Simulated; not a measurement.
# O4Cu2Sr2, r2SCAN +U: a self-consistent calculation at fixed positions

Program: an electronic-structure code (development build), plane waves with its own PAW datasets. The cell matches entry 1525982 of the Crystallography Open Database, at 1.008 times its volume per atom.

## Input

Lengths are in Å, energies in eV and positions fractional. Keys for the starting density, mixing and convergence are left out.

```yaml
crystal:
  lattice:
    - [1.79063885, 8.18069302, 0.0]
    - [1.79063885, -8.18069302, 0.0]
    - [0.0, 0.0, -3.89408808]
  atoms:
    - { symbol: O, position: [0.942, 0.058, 0.75], spin: 0.0 }
    - { symbol: O, position: [0.058, 0.942, 0.25], spin: 0.0 }
    - { symbol: O, position: [0.181, 0.819, 0.75], spin: 0.0 }
    - { symbol: O, position: [0.819, 0.181, 0.25], spin: 0.0 }
    - { symbol: Cu, position: [0.062, 0.938, 0.75], spin: 1.0 }
    - { symbol: Cu, position: [0.938, 0.062, 0.25], spin: 1.0 }
    - { symbol: Sr, position: [0.32, 0.68, 0.75], spin: 0.0 }
    - { symbol: Sr, position: [0.68, 0.32, 0.25], spin: 0.0 }
kpoints:
  mp_grid: { grid: [5, 5, 5], shift: [0.0, 0.0, 0.5] }
magnetization:
  spin_polarized: true
scf:
  occupations: { method: fermi_dirac }
hamiltonian:
  pseudopotentials: { kind: paw }
  xc: r2scan
  hubbard:
    projectors: all-electron-ortho-atomic
    sites: [{ species: Cu, l: d, u_eff: 3.19 }]
basis:
  ecutwfc: 500
```

## Result

- Free energy: -22650.2642 eV per cell, -2831.2830 eV per atom (its zero depends on the PAW datasets)
- Energy extrapolated to zero smearing: -22650.2620 eV per cell
- Valence electrons: 82
- k-points at the start of the run: 27
- Spin: collinear
- Total spin moment of the cell: about 2.0 μB

Electrons near each atom are the smooth valence density's integral over a sphere (radii in Å: O 0.95, Cu 1.40, Sr 1.40). The spheres may overlap, only waves up to 11 Å⁻¹ are summed, and the values aren't ionic charges. The spin moments are the program's own, from other spheres that don't overlap.

| Atom | Electrons | Spin moment, μB |
|---|---|---|
| O 1 | 5.70 | 0.23 |
| O 2 | 5.70 | 0.23 |
| O 3 | 5.72 | 0.09 |
| O 4 | 5.72 | 0.09 |
| Cu 5 | 19.02 | 0.68 |
| Cu 6 | 19.02 | 0.68 |
| Sr 7 | 8.16 | 0.00 |
| Sr 8 | 8.16 | 0.00 |

Long-wave Fourier components of the smooth valence density, as its integral over the cell times exp(-iG·r), in electrons:

| h k l | d, Å | Re | Im |
|---|---|---|---|
| 1 -1 0 | 8.181 | 15.8 | 0.00 |
| 2 -2 0 | 4.090 | -2.49 | 0.00 |
| 1 -1 1 | 3.516 | 14.0 | 0.00 |
| 1 -1 -1 | 3.516 | -14.0 | 0.00 |
| 0 1 0 | 3.498 | 37.1 | 0.00 |
| 1 0 0 | 3.498 | 37.1 | 0.00 |
| 1 -2 0 | 2.994 | 15.6 | 0.00 |
| 2 -1 0 | 2.994 | 15.6 | 0.00 |
| 2 -2 1 | 2.820 | 19.2 | 0.00 |
| 2 -2 -1 | 2.820 | -19.2 | 0.00 |
| 3 -3 0 | 2.727 | -9.43 | 0.00 |
| 0 1 1 | 2.602 | -21.9 | 0.00 |
| 0 1 -1 | 2.602 | 21.9 | 0.00 |
| 1 0 1 | 2.602 | 21.9 | 0.00 |

This state isn't known to be the ground state.
